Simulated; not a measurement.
# RuKO2, a composed functional: a self-consistent calculation at fixed positions

Program: an electronic-structure code (development build), plane waves with its own PAW datasets. The cell is a known structure type with other elements put in, then strained and with its atoms displaced. It was generated, and needn't be a real material.

## Input

Lengths are in Å, energies in eV and positions fractional. Keys for the starting density, mixing and convergence are left out.

```yaml
crystal:
  lattice:
    - [1.699295, 2.933349, 0.004769]
    - [-1.699897, 2.933697, 0.001961]
    - [0.005315, -1.948601, 6.078546]
  atoms:
    - { symbol: Ru, position: [0.508143, 0.507295, 0.507456] }
    - { symbol: K, position: [0.055805, 0.971966, 0.009126] }
    - { symbol: O, position: [0.271178, 0.198862, 0.707233] }
    - { symbol: O, position: [0.768901, 0.764988, 0.285447] }
kpoints:
  mp_grid: { grid: [4, 4, 2], shift: [0, 0, 0] }
magnetization:
  spin_polarized: false
scf:
  occupations: { method: fermi_dirac, width: 0.0121 }
hamiltonian:
  pseudopotentials: { kind: paw }
  xc: { preset: r2scan0, exx: 0.278 }
basis:
  ecutwfc: 500
```

## Result

The hybrid ran on the mesh above. Its free energy and density were then corrected to a 6×6×3 mesh, by adding the change that an r2SCAN run showed between the two meshes.

- Free energy: -8564.5437 eV per cell, -2141.1359 eV per atom (its zero depends on the PAW datasets)
- Valence electrons: 37
- k-points at the start of the run: 20
- Spin: not polarised

Electrons near each atom are the smooth valence density's integral over a sphere (radii in Å: Ru 1.40, K 1.40, O 0.95). The spheres may overlap, only waves up to 11 Å⁻¹ are summed, and the values aren't ionic charges.

| Atom | Electrons |
|---|---|
| Ru 1 | 14.45 |
| K 2 | 7.94 |
| O 3 | 5.56 |
| O 4 | 5.55 |

Long-wave Fourier components of the smooth valence density, as its integral over the cell times exp(-iG·r), in electrons:

| h k l | d, Å | Re | Im |
|---|---|---|---|
| 0 0 1 | 6.081 | -9.03 | 0.13 |
| 0 0 2 | 3.040 | 6.57 | -1.84 |
| 1 0 0 | 2.905 | -4.62 | -1.21 |
| 0 1 0 | 2.904 | -2.55 | 1.50 |
| 1 1 -1 | 2.895 | -3.87 | -0.14 |
| 0 1 -1 | 2.800 | 5.02 | 0.32 |
| 1 0 -1 | 2.797 | 5.24 | -0.17 |
| 1 1 0 | 2.795 | 5.13 | -1.58 |
| 1 0 1 | 2.474 | 19.0 | -3.16 |
| 0 1 1 | 2.472 | 18.7 | 0.71 |
| 1 1 -2 | 2.465 | 19.1 | -0.70 |
| 0 1 -2 | 2.290 | -1.68 | 0.85 |
| 1 1 1 | 2.289 | -0.45 | 0.22 |
| 1 0 -2 | 2.287 | -0.25 | -1.76 |

This state isn't known to be the ground state.
